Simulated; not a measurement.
# TaPd3, PBE: a self-consistent calculation at fixed positions

Program: an electronic-structure code (development build), plane waves with its own PAW datasets. The cell is a known structure type with other elements put in, at an estimated volume. It was generated, and needn't be a real material.

## Input

Lengths are in Å, energies in eV and positions fractional. Keys for the starting density, mixing and convergence are left out.

```yaml
crystal:
  lattice:
    - [3.93933, 0.0, 0.0]
    - [0.0, 3.93933, 0.0]
    - [0.0, 0.0, 3.93933]
  atoms:
    - { symbol: Ta, position: [0.0, 0.0, 0.0] }
    - { symbol: Pd, position: [0.0, 0.5, 0.5] }
    - { symbol: Pd, position: [0.5, 0.0, 0.5] }
    - { symbol: Pd, position: [0.5, 0.5, 0.0] }
kpoints:
  mp_grid: { grid: [5, 5, 5], shift: [0.0, 0.0, 0.0] }
magnetization:
  spin_polarized: false
scf:
  occupations: { method: fermi_dirac }
  lower_state_search: "off"
hamiltonian:
  pseudopotentials: { kind: paw }
  xc: pbe
basis:
  ecutwfc: 420
```

## Result

- Free energy: -30852.1276 eV per cell, -7713.0319 eV per atom (its zero depends on the PAW datasets)
- Energy extrapolated to zero smearing: -30852.0425 eV per cell
- Valence electrons: 67
- k-points at the start of the run: 10
- Spin: not polarised

Electrons near each atom are the smooth valence density's integral over a sphere (radii in Å: Ta 1.40, Pd 1.40). The spheres may overlap, only waves up to 11 Å⁻¹ are summed, and the values aren't ionic charges.

| Atom | Electrons |
|---|---|
| Ta 1 | 11.12 |
| Pd 2 | 17.52 |
| Pd 3 | 17.52 |
| Pd 4 | 17.52 |

Long-wave Fourier components of the smooth valence density, as the integral over the cell of the density times exp(-iG·r), in electrons:

| h k l | d, Å | Re | Im |
|---|---|---|---|
| 0 0 1 | 3.939 | -5.41 | 0.00 |
| 0 1 0 | 3.939 | -5.41 | 0.00 |
| 1 0 0 | 3.939 | -5.41 | 0.00 |
| 0 1 1 | 2.785 | -5.01 | 0.00 |
| 0 1 -1 | 2.785 | -5.01 | 0.00 |
| 1 0 1 | 2.785 | -5.01 | 0.00 |
| 1 0 -1 | 2.785 | -5.01 | 0.00 |
| 1 1 0 | 2.785 | -5.01 | 0.00 |
| 1 -1 0 | 2.785 | -5.01 | 0.00 |
| 1 1 1 | 2.274 | 30.7 | 0.00 |
| 1 1 -1 | 2.274 | 30.7 | 0.00 |
| 1 -1 1 | 2.274 | 30.7 | 0.00 |
| 1 -1 -1 | 2.274 | 30.7 | 0.00 |
| 0 0 2 | 1.970 | 24.9 | 0.00 |

This state isn't known to be the ground state.
